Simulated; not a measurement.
# Ag2CdCl4, PBE: a self-consistent calculation at fixed positions

Program: an electronic-structure code (development build), plane waves with its own PAW datasets. The cell is a known structure type with other elements put in, at an estimated volume. It was generated, and needn't be a real material.

## Input

Lengths are in Å, energies in eV and positions fractional. Keys for the starting density, mixing and convergence are left out.

```yaml
crystal:
  lattice:
    - [0.0, 4.811397, 0.0]
    - [4.811397, 0.0, 0.0]
    - [2.405698, 2.405698, -7.720188]
  atoms:
    - { symbol: Ag, position: [0.357, 0.357, 0.286] }
    - { symbol: Ag, position: [0.643, 0.643, 0.714] }
    - { symbol: Cd, position: [0.0, 0.0, 0.0] }
    - { symbol: Cl, position: [0.149, 0.149, 0.702] }
    - { symbol: Cl, position: [0.851, 0.851, 0.298] }
    - { symbol: Cl, position: [0.5, 0.0, 0.0] }
    - { symbol: Cl, position: [0.0, 0.5, 0.0] }
kpoints:
  mp_grid: { grid: [4, 4, 3], shift: [0.5, 0.5, 0.5] }
magnetization:
  spin_polarized: false
scf:
  occupations: { method: fermi_dirac }
  lower_state_search: "off"
hamiltonian:
  pseudopotentials: { kind: paw }
  xc: pbe
basis:
  ecutwfc: 420
```

## Result

- Free energy: -27755.0732 eV per cell, -3965.0105 eV per atom (its zero depends on the PAW datasets)
- Energy extrapolated to zero smearing: -27755.0731 eV per cell
- Valence electrons: 86
- k-points at the start of the run: 16
- Spin: not polarised

Electrons near each atom are the smooth valence density's integral over a sphere (radii in Å: Ag 1.40, Cd 1.40, Cl 1.28). The spheres may overlap, only waves up to 11 Å⁻¹ are summed, and the values aren't ionic charges.

| Atom | Electrons |
|---|---|
| Ag 1 | 17.64 |
| Ag 2 | 17.64 |
| Cd 3 | 19.22 |
| Cl 4 | 6.25 |
| Cl 5 | 6.25 |
| Cl 6 | 6.33 |
| Cl 7 | 6.33 |

Long-wave Fourier components of the smooth valence density, as its integral over the cell times exp(-iG·r), in electrons:

| h k l | d, Å | Re | Im |
|---|---|---|---|
| 0 0 1 | 7.720 | 19.6 | 0.00 |
| 0 1 1 | 4.593 | 3.26 | 0.00 |
| 1 0 1 | 4.593 | 3.26 | 0.00 |
| 0 1 0 | 4.593 | 3.26 | 0.00 |
| 1 0 0 | 4.593 | 3.26 | 0.00 |
| 0 0 2 | 3.860 | -9.26 | 0.00 |
| 0 1 2 | 3.515 | 31.7 | 0.00 |
| 1 0 2 | 3.515 | 31.7 | 0.00 |
| 0 1 -1 | 3.515 | 31.7 | 0.00 |
| 1 0 -1 | 3.515 | 31.7 | 0.00 |
| 1 -1 0 | 3.402 | 41.8 | 0.00 |
| 1 1 1 | 3.402 | 41.8 | 0.00 |
| 1 1 2 | 3.113 | -1.69 | 0.00 |
| 1 1 0 | 3.113 | -1.69 | 0.00 |

This state isn't known to be the ground state.
